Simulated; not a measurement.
# F6PdMn, BLYP with spin-orbit coupling: a self-consistent calculation at fixed positions

Program: an electronic-structure code (development build), plane waves with its own PAW datasets. The cell is a known structure type with other elements put in, then strained and with its atoms displaced. It was generated, and needn't be a real material.

## Input

Lengths are in Å, energies in eV and positions fractional. Keys for the starting density, mixing and convergence are left out.

```yaml
crystal:
  lattice:
    - [2.529526, 4.39053, -5.1e-05]
    - [-2.522486, 4.386466, -0.015563]
    - [0.011953, -2.933976, 4.690944]
  atoms:
    - { symbol: F, position: [0.264492, 0.608657, 0.782532] }
    - { symbol: F, position: [0.911992, 0.236094, 0.7335] }
    - { symbol: F, position: [0.628944, 0.943715, 0.795473] }
    - { symbol: F, position: [0.75166, 0.363288, 0.235845] }
    - { symbol: F, position: [0.062697, 0.752407, 0.162064] }
    - { symbol: F, position: [0.367333, 0.090781, 0.208993] }
    - { symbol: Pd, position: [0.998511, 0.010809, 0.032365], spin: 1, spin_axis: [0.49921, 0.86648, -1.0e-05] }
    - { symbol: Mn, position: [0.501784, 0.500631, 0.49922], spin: 4.5, spin_axis: [0.49921, 0.86648, -1.0e-05] }
kpoints:
  mp_grid: { grid: [4, 4, 4], shift: [0.0, 0.5, 0.5] }
magnetization:
  noncollinear: true
  spin_orbit: true
scf:
  occupations: { method: gaussian, width: 0.1554 }
hamiltonian:
  pseudopotentials: { kind: paw_fr }
  xc: blyp
basis:
  ecutwfc: 420
```

## Result

- Free energy: -15755.1267 eV per cell, -1969.3908 eV per atom (its zero depends on the PAW datasets)
- Energy extrapolated to zero smearing: -15755.1266 eV per cell
- Valence electrons: 75
- k-points at the start of the run: 64
- Spin: spinor wavefunctions
- Total spin moment of the cell: about (1.6, 3.6, 3.0) μB

Electrons near each atom are the smooth valence density's integral over a sphere (radii in Å: F 0.96, Pd 1.40, Mn 1.40). The spheres may overlap, only waves up to 11 Å⁻¹ are summed, and the values aren't ionic charges. The spin moments are the program's own, under a smooth weight round each atom that overlaps its neighbours', so an atom can show some of a neighbour's spin and they needn't add up to the total.

| Atom | Electrons | Spin moment (x, y, z), μB |
|---|---|---|
| F 1 | 6.67 | 0.05, 0.12, 0.10 |
| F 2 | 6.67 | 0.07, 0.15, 0.13 |
| F 3 | 6.75 | 0.04, 0.07, 0.06 |
| F 4 | 6.80 | 0.07, 0.16, 0.13 |
| F 5 | 6.99 | 0.03, 0.06, 0.06 |
| F 6 | 6.77 | 0.05, 0.10, 0.09 |
| Pd 7 | 19.33 | 0.06, 0.11, 0.09 |
| Mn 8 | 13.96 | 1.36, 2.99, 2.52 |

Long-wave Fourier components of the smooth valence density, as its integral over the cell times exp(-iG·r), in electrons:

| h k l | d, Å | Re | Im |
|---|---|---|---|
| 0 0 1 | 4.686 | 9.71 | -2.01 |
| 1 1 -1 | 4.193 | 3.64 | 4.88 |
| 1 0 0 | 4.187 | 3.90 | 1.09 |
| 0 1 0 | 4.169 | 4.63 | -2.93 |
| 0 1 -1 | 3.726 | 28.0 | 5.28 |
| 1 1 0 | 3.716 | 27.7 | 1.14 |
| 1 0 -1 | 3.712 | 25.7 | 0.64 |
| 1 1 -2 | 2.748 | 17.4 | 6.35 |
| 1 0 1 | 2.746 | 18.5 | -4.20 |
| 0 1 1 | 2.731 | 19.2 | 0.80 |
| 2 1 -1 | 2.534 | 1.56 | 1.94 |
| 1 2 -1 | 2.530 | 7.34 | 2.17 |
| 1 -1 0 | 2.526 | 5.81 | 1.09 |
| 0 1 -2 | 2.373 | -0.77 | 7.86 |

This state isn't known to be the ground state.
